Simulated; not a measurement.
# Te2OsSc6, r2SCAN: a self-consistent calculation at fixed positions

Program: an electronic-structure code (development build), plane waves with its own PAW datasets. The cell matches entry 4344168 of the Crystallography Open Database, at 1.032 times its volume per atom.

## Input

Lengths are in Å, energies in eV and positions fractional. Keys for the starting density, mixing and convergence are left out.

```yaml
crystal:
  lattice:
    - [7.707159, 0.0, 0.0]
    - [-3.853579, 6.6746, 0.0]
    - [0.0, 0.0, 3.90461]
  atoms:
    - { symbol: Te, position: [0.3333, 0.6667, 0.0] }
    - { symbol: Te, position: [0.6667, 0.3333, 0.0] }
    - { symbol: Os, position: [0.0, 0.0, 0.5] }
    - { symbol: Sc, position: [0.6126, 0.0, 0.5] }
    - { symbol: Sc, position: [0.3874, 0.3874, 0.5] }
    - { symbol: Sc, position: [0.0, 0.6126, 0.5] }
    - { symbol: Sc, position: [0.2386, 0.0, 0.0] }
    - { symbol: Sc, position: [0.7614, 0.7614, 0.0] }
    - { symbol: Sc, position: [0.0, 0.2386, 0.0] }
kpoints:
  mp_grid: { grid: [3, 3, 5], shift: [0.0, 0.0, 0.5] }
magnetization:
  spin_polarized: false
scf:
  occupations: { method: fermi_dirac }
  lower_state_search: "off"
hamiltonian:
  pseudopotentials: { kind: paw }
  xc: r2scan
basis:
  ecutwfc: 500
```

## Result

- Free energy: -38238.1291 eV per cell, -4248.6810 eV per atom (its zero depends on the PAW datasets)
- Energy extrapolated to zero smearing: -38238.0014 eV per cell
- Valence electrons: 114
- k-points at the start of the run: 12
- Spin: not polarised

Electrons near each atom are the smooth valence density's integral over a sphere (radii in Å: Te 1.40, Os 1.40, Sc 1.40). The spheres may overlap, only waves up to 11 Å⁻¹ are summed, and the values aren't ionic charges.

| Atom | Electrons |
|---|---|
| Te 1 | 14.29 |
| Te 2 | 14.29 |
| Os 3 | 14.98 |
| Sc 4 | 9.45 |
| Sc 5 | 9.45 |
| Sc 6 | 9.45 |
| Sc 7 | 9.64 |
| Sc 8 | 9.64 |
| Sc 9 | 9.64 |

Long-wave Fourier components of the smooth valence density, as its integral over the cell times exp(-iG·r), in electrons:

| h k l | d, Å | Re | Im |
|---|---|---|---|
| 0 1 0 | 6.675 | 6.27 | 0.00 |
| 1 0 0 | 6.675 | 6.27 | 0.00 |
| 1 -1 0 | 6.675 | 6.25 | 0.00 |
| 0 0 1 | 3.905 | 11.3 | 0.00 |
| 1 1 0 | 3.854 | 17.2 | 3.28 |
| 1 -2 0 | 3.854 | 17.2 | 3.28 |
| 2 -1 0 | 3.854 | 17.2 | -3.28 |
| 0 1 1 | 3.370 | -9.03 | 0.00 |
| 0 1 -1 | 3.370 | -9.03 | 0.00 |
| 1 0 1 | 3.370 | -9.03 | 0.00 |
| 1 0 -1 | 3.370 | -9.03 | 0.00 |
| 1 -1 1 | 3.370 | -9.04 | 0.00 |
| 1 -1 -1 | 3.370 | -9.04 | 0.00 |
| 0 2 0 | 3.337 | 1.94 | 0.00 |

This state isn't known to be the ground state.
